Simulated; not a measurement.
# WCu2Se4, PBE: a self-consistent calculation at fixed positions

Program: an electronic-structure code (development build), plane waves with its own PAW datasets. The cell is a known structure type with other elements put in, then strained and with its atoms displaced. It was generated, and needn't be a real material.

## Input

Lengths are in Å, energies in eV and positions fractional. Keys for the starting density, mixing and convergence are left out.

```yaml
crystal:
  lattice:
    - [0.040693, 5.670766, 0.06795]
    - [5.743964, 0.040693, 0.131542]
    - [2.770691, 2.792896, -5.321602]
  atoms:
    - { symbol: W, position: [0.998666, 0.993221, 0.998581] }
    - { symbol: Cu, position: [0.023247, 0.495655, 0.981427] }
    - { symbol: Cu, position: [0.500564, 0.014752, 0.997099] }
    - { symbol: Se, position: [0.365558, 0.353596, 0.753643] }
    - { symbol: Se, position: [0.646165, 0.122376, 0.23012] }
    - { symbol: Se, position: [0.877902, 0.85227, 0.768093] }
    - { symbol: Se, position: [0.120913, 0.638161, 0.226149] }
kpoints:
  mp_grid: { grid: [4, 4, 4], shift: [0.5, 0.0, 0.5] }
magnetization:
  spin_polarized: false
scf:
  occupations: { method: fermi_dirac }
  lower_state_search: "off"
hamiltonian:
  pseudopotentials: { kind: paw }
  xc: pbe
basis:
  ecutwfc: 420
```

## Result

- Free energy: -45513.2154 eV per cell, -6501.8879 eV per atom (its zero depends on the PAW datasets)
- Energy extrapolated to zero smearing: -45513.2141 eV per cell
- Valence electrons: 116
- k-points at the start of the run: 32
- Spin: not polarised

Electrons near each atom are the smooth valence density's integral over a sphere (radii in Å: W 1.40, Cu 1.40, Se 1.40). The spheres may overlap, only waves up to 11 Å⁻¹ are summed, and the values aren't ionic charges.

| Atom | Electrons |
|---|---|
| W 1 | 12.75 |
| Cu 2 | 18.85 |
| Cu 3 | 18.75 |
| Se 4 | 15.18 |
| Se 5 | 15.26 |
| Se 6 | 15.21 |
| Se 7 | 15.23 |

Long-wave Fourier components of the smooth valence density, as its integral over the cell times exp(-iG·r), in electrons:

| h k l | d, Å | Re | Im |
|---|---|---|---|
| 0 0 1 | 5.416 | 51.3 | 2.61 |
| 0 1 0 | 5.169 | 11.8 | -0.59 |
| 1 0 0 | 5.071 | 13.0 | -1.63 |
| 0 1 1 | 4.979 | 12.4 | -2.95 |
| 1 0 1 | 4.976 | 14.3 | -0.64 |
| 1 1 1 | 4.061 | -22.7 | 0.88 |
| 1 -1 0 | 4.006 | -22.5 | -1.44 |
| 1 1 0 | 3.327 | -23.8 | 49.6 |
| 1 -1 1 | 3.244 | -20.5 | 43.8 |
| 1 -1 -1 | 3.198 | -26.1 | -41.9 |
| 1 1 2 | 3.176 | -17.3 | -44.7 |
| 0 1 -1 | 3.120 | 7.29 | 2.01 |
| 1 0 -1 | 3.078 | 6.17 | -2.15 |
| 1 0 2 | 3.014 | 4.24 | 1.25 |

This state isn't known to be the ground state.
